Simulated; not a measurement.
# Ir4Lu4Sn4, PBE: a self-consistent calculation at fixed positions

Program: an electronic-structure code (development build), plane waves with its own PAW datasets. The cell is a known structure type with other elements put in, at an estimated volume. It was generated, and needn't be a real material.

## Input

Lengths are in Å, energies in eV and positions fractional. Keys for the starting density, mixing and convergence are left out.

```yaml
crystal:
  lattice:
    - [6.964388, 0.0, 0.0]
    - [0.0, 4.379715, 0.0]
    - [0.0, 0.0, 7.863994]
  atoms:
    - { symbol: Ir, position: [0.338, 0.25, 0.43821] }
    - { symbol: Ir, position: [0.162, 0.75, 0.93821] }
    - { symbol: Ir, position: [0.838, 0.25, 0.06179] }
    - { symbol: Ir, position: [0.662, 0.75, 0.56179] }
    - { symbol: Lu, position: [0.9902, 0.25, 0.6899] }
    - { symbol: Lu, position: [0.5098, 0.75, 0.1899] }
    - { symbol: Lu, position: [0.4902, 0.25, 0.8101] }
    - { symbol: Lu, position: [0.0098, 0.75, 0.3101] }
    - { symbol: Sn, position: [0.2118, 0.25, 0.1152] }
    - { symbol: Sn, position: [0.2882, 0.75, 0.6152] }
    - { symbol: Sn, position: [0.7118, 0.25, 0.3848] }
    - { symbol: Sn, position: [0.7882, 0.75, 0.8848] }
kpoints:
  mp_grid: { grid: [3, 4, 3], shift: [0.5, 0.0, 0.0] }
magnetization:
  spin_polarized: false
scf:
  occupations: { method: fermi_dirac }
  lower_state_search: "off"
hamiltonian:
  pseudopotentials: { kind: paw }
  xc: pbe
basis:
  ecutwfc: 420
```

## Result

- Free energy: -130775.8101 eV per cell, -10897.9842 eV per atom (its zero depends on the PAW datasets)
- Energy extrapolated to zero smearing: -130775.7371 eV per cell
- Valence electrons: 224
- k-points at the start of the run: 12
- Spin: not polarised

Electrons near each atom are the smooth valence density's integral over a sphere (radii in Å: Ir 1.40, Lu 1.40, Sn 1.40). The spheres may overlap, only waves up to 11 Å⁻¹ are summed, and the values aren't ionic charges.

| Atom | Electrons |
|---|---|
| Ir 1 | 16.06 |
| Ir 2 | 16.06 |
| Ir 3 | 16.06 |
| Ir 4 | 16.06 |
| Lu 5 | 22.90 |
| Lu 6 | 22.90 |
| Lu 7 | 22.90 |
| Lu 8 | 22.90 |
| Sn 9 | 12.67 |
| Sn 10 | 12.67 |
| Sn 11 | 12.67 |
| Sn 12 | 12.67 |

Long-wave Fourier components of the smooth valence density, as its integral over the cell times exp(-iG·r), in electrons:

| h k l | d, Å | Re | Im |
|---|---|---|---|
| 1 0 1 | 5.214 | 3.87 | 0.00 |
| 1 0 -1 | 5.214 | 3.87 | 0.00 |
| 0 0 2 | 3.932 | -17.0 | 0.00 |
| 0 1 1 | 3.826 | 27.7 | 0.00 |
| 0 1 -1 | 3.826 | -27.7 | 0.00 |
| 2 0 0 | 3.482 | 20.6 | 0.00 |
| 1 0 2 | 3.424 | -5.06 | 0.00 |
| 1 0 -2 | 3.424 | 5.06 | 0.00 |
| 1 1 1 | 3.353 | 7.24 | 0.00 |
| 1 1 -1 | 3.353 | 7.24 | 0.00 |
| 1 -1 1 | 3.353 | -7.24 | 0.00 |
| 1 -1 -1 | 3.353 | -7.24 | 0.00 |
| 2 0 1 | 3.184 | -4.34 | 0.00 |
| 2 0 -1 | 3.184 | 4.34 | 0.00 |

This state isn't known to be the ground state.
